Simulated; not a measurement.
# Zn2AgPd, PBE: a self-consistent calculation at fixed positions

Program: an electronic-structure code (development build), plane waves with its own PAW datasets. The cell is a known structure type with other elements put in, then strained and with its atoms displaced. It was generated, and needn't be a real material.

## Input

Lengths are in Å, energies in eV and positions fractional. Keys for the starting density, mixing and convergence are left out.

```yaml
crystal:
  lattice:
    - [0.105908, 2.838262, 3.064735]
    - [3.192493, -0.031718, 3.202361]
    - [3.212315, 2.99571, -0.05154]
  atoms:
    - { symbol: Zn, position: [0.287478, 0.229543, 0.266854] }
    - { symbol: Zn, position: [0.749211, 0.747958, 0.6734] }
    - { symbol: Ag, position: [0.961805, 0.022659, 0.00693] }
    - { symbol: Pd, position: [0.492057, 0.545311, 0.481664] }
kpoints:
  mp_grid: { grid: [5, 5, 5], shift: [0.5, 0.5, 0.5] }
magnetization:
  spin_polarized: false
scf:
  occupations: { method: fermi_dirac }
  lower_state_search: "off"
hamiltonian:
  pseudopotentials: { kind: paw }
  xc: pbe
basis:
  ecutwfc: 420
```

## Result

- Free energy: -21201.6787 eV per cell, -5300.4197 eV per atom (its zero depends on the PAW datasets)
- Energy extrapolated to zero smearing: -21201.6604 eV per cell
- Valence electrons: 61
- k-points at the start of the run: 63
- Spin: not polarised

Electrons near each atom are the smooth valence density's integral over a sphere (radii in Å: Zn 1.40, Ag 1.40, Pd 1.40). The spheres may overlap, only waves up to 11 Å⁻¹ are summed, and the values aren't ionic charges.

| Atom | Electrons |
|---|---|
| Zn 1 | 11.57 |
| Zn 2 | 11.61 |
| Ag 3 | 18.31 |
| Pd 4 | 17.46 |

Long-wave Fourier components of the smooth valence density, as its integral over the cell times exp(-iG·r), in electrons:

| h k l | d, Å | Re | Im |
|---|---|---|---|
| 0 0 1 | 3.644 | -4.28 | -3.17 |
| 0 1 0 | 3.604 | 2.39 | 1.80 |
| 1 1 1 | 3.553 | 7.33 | 3.26 |
| 1 0 0 | 3.395 | -1.61 | 2.88 |
| 1 1 0 | 3.154 | 7.53 | -0.78 |
| 0 1 1 | 3.146 | 8.49 | -8.82 |
| 1 0 1 | 2.927 | 8.25 | 3.21 |
| 1 2 1 | 2.261 | 30.7 | -1.45 |
| 0 1 -1 | 2.216 | 30.1 | -5.76 |
| 1 0 -1 | 2.196 | 30.2 | -1.95 |
| 1 1 2 | 2.190 | 28.0 | 3.57 |
| 1 -1 0 | 2.099 | 28.5 | 3.51 |
| 2 1 1 | 2.081 | 27.8 | 2.32 |
| 1 2 0 | 1.931 | 1.91 | 3.14 |

This state isn't known to be the ground state.
